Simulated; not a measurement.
# O8Br2K2, r2SCAN: a self-consistent calculation at fixed positions

Program: an electronic-structure code (development build), plane waves with its own PAW datasets. The cell is a known structure type with other elements put in, at an estimated volume. It was generated, and needn't be a real material.

## Input

Lengths are in Å, energies in eV and positions fractional. Keys for the starting density, mixing and convergence are left out.

```yaml
crystal:
  lattice:
    - [0.0, 5.533614, 0.0]
    - [5.533614, 0.0, 0.0]
    - [2.766807, 2.766807, -7.130386]
  atoms:
    - { symbol: O, position: [0.6692, 0.4387, 0.123] }
    - { symbol: O, position: [0.1887, 0.4578, 0.623] }
    - { symbol: O, position: [0.2078, 0.4383, 0.123] }
    - { symbol: O, position: [0.1883, 0.9192, 0.623] }
    - { symbol: O, position: [0.0808, 0.8113, 0.377] }
    - { symbol: O, position: [0.5613, 0.7922, 0.877] }
    - { symbol: O, position: [0.5422, 0.8117, 0.377] }
    - { symbol: O, position: [0.5617, 0.3308, 0.877] }
    - { symbol: Br, position: [0.5, 0.5, 0.0] }
    - { symbol: Br, position: [0.25, 0.75, 0.5] }
    - { symbol: K, position: [0.0, 0.0, 0.0] }
    - { symbol: K, position: [0.75, 0.25, 0.5] }
kpoints:
  mp_grid: { grid: [4, 4, 3], shift: [0.0, 0.0, 0.0] }
magnetization:
  spin_polarized: false
scf:
  occupations: { method: tetrahedron }
  lower_state_search: "off"
hamiltonian:
  pseudopotentials: { kind: paw }
  xc: r2scan
basis:
  ecutwfc: 500
```

## Result

- Free energy: -13202.1578 eV per cell, -1100.1798 eV per atom (its zero depends on the PAW datasets)
- Valence electrons: 80
- k-points at the start of the run: 26
- Spin: not polarised

Electrons near each atom are the smooth valence density's integral over a sphere (radii in Å: O 0.95, Br 1.40, K 1.40). The spheres may overlap, only waves up to 11 Å⁻¹ are summed, and the values aren't ionic charges.

| Atom | Electrons |
|---|---|
| O 1 | 5.89 |
| O 2 | 5.89 |
| O 3 | 5.89 |
| O 4 | 5.89 |
| O 5 | 5.89 |
| O 6 | 5.89 |
| O 7 | 5.89 |
| O 8 | 5.89 |
| Br 9 | 11.05 |
| Br 10 | 11.05 |
| K 11 | 7.77 |
| K 12 | 7.77 |

Long-wave Fourier components of the smooth valence density, as the integral over the cell of the density times exp(-iG·r), in electrons:

| h k l | d, Å | Re | Im |
|---|---|---|---|
| 0 1 0 | 5.159 | -5.40 | 5.40 |
| 0 1 1 | 5.159 | -5.40 | -5.40 |
| 1 0 0 | 5.159 | -5.40 | -5.40 |
| 1 0 1 | 5.159 | -5.40 | 5.40 |
| 0 1 2 | 3.606 | -9.72 | 9.72 |
| 0 1 -1 | 3.606 | -9.72 | -9.72 |
| 1 0 2 | 3.606 | -9.72 | -9.72 |
| 1 0 -1 | 3.606 | -9.72 | 9.72 |
| 0 0 2 | 3.565 | 18.8 | 0.00 |
| 1 1 0 | 3.430 | 20.3 | 0.00 |
| 1 1 2 | 3.430 | 20.3 | 0.00 |
| 1 -1 1 | 3.430 | 20.3 | 0.00 |
| 1 -1 -1 | 3.430 | 20.3 | 0.00 |
| 0 2 1 | 2.767 | 13.5 | 0.00 |

This state isn't known to be the ground state.
